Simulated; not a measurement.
# O4H2C4Li2, r2SCAN: a self-consistent calculation at fixed positions

Program: an electronic-structure code (development build), plane waves with its own PAW datasets. The cell is a crystal's, with a point defect. It was generated, and needn't be a real material.

## Input

Lengths are in Å, energies in eV and positions fractional. Keys for the starting density, mixing and convergence are left out.

```yaml
crystal:
  lattice:
    - [3.302158, 0.022286, 0.016879]
    - [0.989167, 4.780392, -0.014683]
    - [0.48369, 1.608194, 7.222657]
  atoms:
    - { symbol: O, position: [0.902655, 0.817011, 0.718082] }
    - { symbol: O, position: [0.096323, 0.188749, 0.280623] }
    - { symbol: H, position: [0.602601, 0.271723, 0.6472] }
    - { symbol: O, position: [0.409443, 0.726097, 0.357881] }
    - { symbol: C, position: [0.803293, 0.060871, 0.747027] }
    - { symbol: C, position: [0.19271, 0.936038, 0.250863] }
    - { symbol: C, position: [0.931442, 0.097953, 0.932737] }
    - { symbol: C, position: [0.078225, 0.903291, 0.067714] }
    - { symbol: H, position: [0.84956, 0.321622, 0.946543] }
    - { symbol: O, position: [0.134311, 0.685662, 0.049323] }
    - { symbol: Li, position: [0.455444, 0.67266, 0.623615] }
    - { symbol: Li, position: [0.544195, 0.315117, 0.379511] }
kpoints:
  mp_grid: { grid: [6, 4, 3], shift: [0.5, 0.5, 0.0] }
magnetization:
  spin_polarized: false
scf:
  occupations: { method: gaussian, width: 0.2636 }
  lower_state_search: "off"
hamiltonian:
  pseudopotentials: { kind: paw }
  xc: r2scan
basis:
  ecutwfc: 500
```

## Result

- Free energy: -3720.1710 eV per cell, -310.0142 eV per atom (its zero depends on the PAW datasets)
- Energy extrapolated to zero smearing: -3720.1710 eV per cell
- Valence electrons: 48
- k-points at the start of the run: 36
- Spin: not polarised

Electrons near each atom are the smooth valence density's integral over a sphere (radii in Å: O 0.95, H 0.66, C 1.06, Li 1.40). The spheres may overlap, only waves up to 11 Å⁻¹ are summed, and the values aren't ionic charges.

| Atom | Electrons |
|---|---|
| O 1 | 6.04 |
| O 2 | 5.99 |
| H 3 | 0.78 |
| O 4 | 6.01 |
| C 5 | 4.89 |
| C 6 | 5.58 |
| C 7 | 4.83 |
| C 8 | 6.45 |
| H 9 | 0.87 |
| O 10 | 6.31 |
| Li 11 | 3.28 |
| Li 12 | 3.33 |

Long-wave Fourier components of the smooth valence density, as its integral over the cell times exp(-iG·r), in electrons:

| h k l | d, Å | Re | Im |
|---|---|---|---|
| 0 0 1 | 7.227 | 2.84 | -5.17 |
| 0 1 0 | 4.664 | 9.44 | 8.38 |
| 0 1 1 | 4.365 | 1.00 | 2.31 |
| 0 0 2 | 3.613 | -7.06 | 1.81 |
| 0 1 -1 | 3.586 | 5.01 | -0.44 |
| 1 0 0 | 3.228 | 9.14 | -5.09 |
| 0 1 2 | 3.206 | 0.19 | 2.58 |
| 1 0 1 | 2.977 | -1.77 | 0.19 |
| 1 1 0 | 2.942 | 13.6 | 0.60 |
| 1 0 -1 | 2.919 | 22.9 | -3.26 |
| 1 1 1 | 2.889 | -8.20 | 2.62 |
| 0 1 -2 | 2.601 | -11.1 | 1.68 |
| 1 1 -1 | 2.586 | 11.9 | 6.50 |
| 1 1 2 | 2.482 | 9.05 | 4.02 |

This state isn't known to be the ground state.
